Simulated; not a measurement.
# La2Cu7P6, r2SCAN: a self-consistent calculation at fixed positions

Program: an electronic-structure code (development build), plane waves with its own PAW datasets. The cell is a crystal's, with a point defect. It was generated, and needn't be a real material.

## Input

Lengths are in Å, energies in eV and positions fractional. Keys for the starting density, mixing and convergence are left out.

```yaml
crystal:
  lattice:
    - [5.936652, 0.079762, 0.154556]
    - [0.079762, 5.616044, 0.082233]
    - [0.196343, 0.104466, 7.617438]
  atoms:
    - { symbol: La, position: [0.253413, 0.257964, 0.011958] }
    - { symbol: La, position: [0.769967, 0.756743, 0.966265] }
    - { symbol: Cu, position: [0.491201, 0.050912, 0.668518] }
    - { symbol: Cu, position: [0.515327, 0.499437, 0.681151] }
    - { symbol: Cu, position: [0.996322, 0.485053, 0.673461] }
    - { symbol: Cu, position: [0.965439, 0.968133, 0.318836] }
    - { symbol: Cu, position: [0.977006, 0.549482, 0.318696] }
    - { symbol: Cu, position: [0.525591, 0.530129, 0.342755] }
    - { symbol: Cu, position: [0.515606, 0.971384, 0.327692] }
    - { symbol: P, position: [0.766406, 0.273077, 0.845514] }
    - { symbol: P, position: [0.241852, 0.732601, 0.84873] }
    - { symbol: P, position: [0.288693, 0.736812, 0.147091] }
    - { symbol: P, position: [0.741922, 0.243016, 0.149882] }
    - { symbol: P, position: [0.248356, 0.229656, 0.479561] }
    - { symbol: P, position: [0.751961, 0.754252, 0.521012] }
kpoints:
  mp_grid: { grid: [3, 3, 3], shift: [0.0, 0.0, 0.0] }
magnetization:
  spin_polarized: false
scf:
  occupations: { method: fermi_dirac }
  lower_state_search: "off"
hamiltonian:
  pseudopotentials: { kind: paw }
  xc: r2scan
basis:
  ecutwfc: 500
```

## Result

- Free energy: -63510.4740 eV per cell, -4234.0316 eV per atom (its zero depends on the PAW datasets)
- Energy extrapolated to zero smearing: -63510.4200 eV per cell
- Valence electrons: 185
- k-points at the start of the run: 14
- Spin: not polarised

Electrons near each atom are the smooth valence density's integral over a sphere (radii in Å: La 1.40, Cu 1.40, P 1.39). The spheres may overlap, only waves up to 11 Å⁻¹ are summed, and the values aren't ionic charges.

| Atom | Electrons |
|---|---|
| La 1 | 8.25 |
| La 2 | 8.28 |
| Cu 3 | 18.69 |
| Cu 4 | 18.84 |
| Cu 5 | 18.79 |
| Cu 6 | 18.73 |
| Cu 7 | 18.71 |
| Cu 8 | 18.77 |
| Cu 9 | 18.84 |
| P 10 | 4.89 |
| P 11 | 4.71 |
| P 12 | 4.77 |
| P 13 | 4.74 |
| P 14 | 4.55 |
| P 15 | 4.89 |

Long-wave Fourier components of the smooth valence density, as its integral over the cell times exp(-iG·r), in electrons:

| h k l | d, Å | Re | Im |
|---|---|---|---|
| 0 0 1 | 7.608 | -39.0 | -14.3 |
| 1 0 0 | 5.929 | -17.3 | 12.0 |
| 0 1 0 | 5.613 | -18.3 | 8.06 |
| 1 0 1 | 4.797 | 16.5 | -20.4 |
| 0 1 1 | 4.577 | 23.1 | -21.2 |
| 1 0 -1 | 4.565 | 5.42 | 9.47 |
| 0 1 -1 | 4.459 | -9.33 | 14.4 |
| 1 1 0 | 4.131 | -24.3 | 3.99 |
| 1 -1 0 | 4.023 | -6.37 | -8.09 |
| 0 0 2 | 3.804 | -51.3 | 14.6 |
| 1 1 1 | 3.719 | 10.0 | -10.4 |
| 1 -1 1 | 3.579 | 9.52 | -9.11 |
| 1 1 -1 | 3.549 | 6.24 | 11.3 |
| 1 -1 -1 | 3.534 | 1.05 | 16.9 |

This state isn't known to be the ground state.
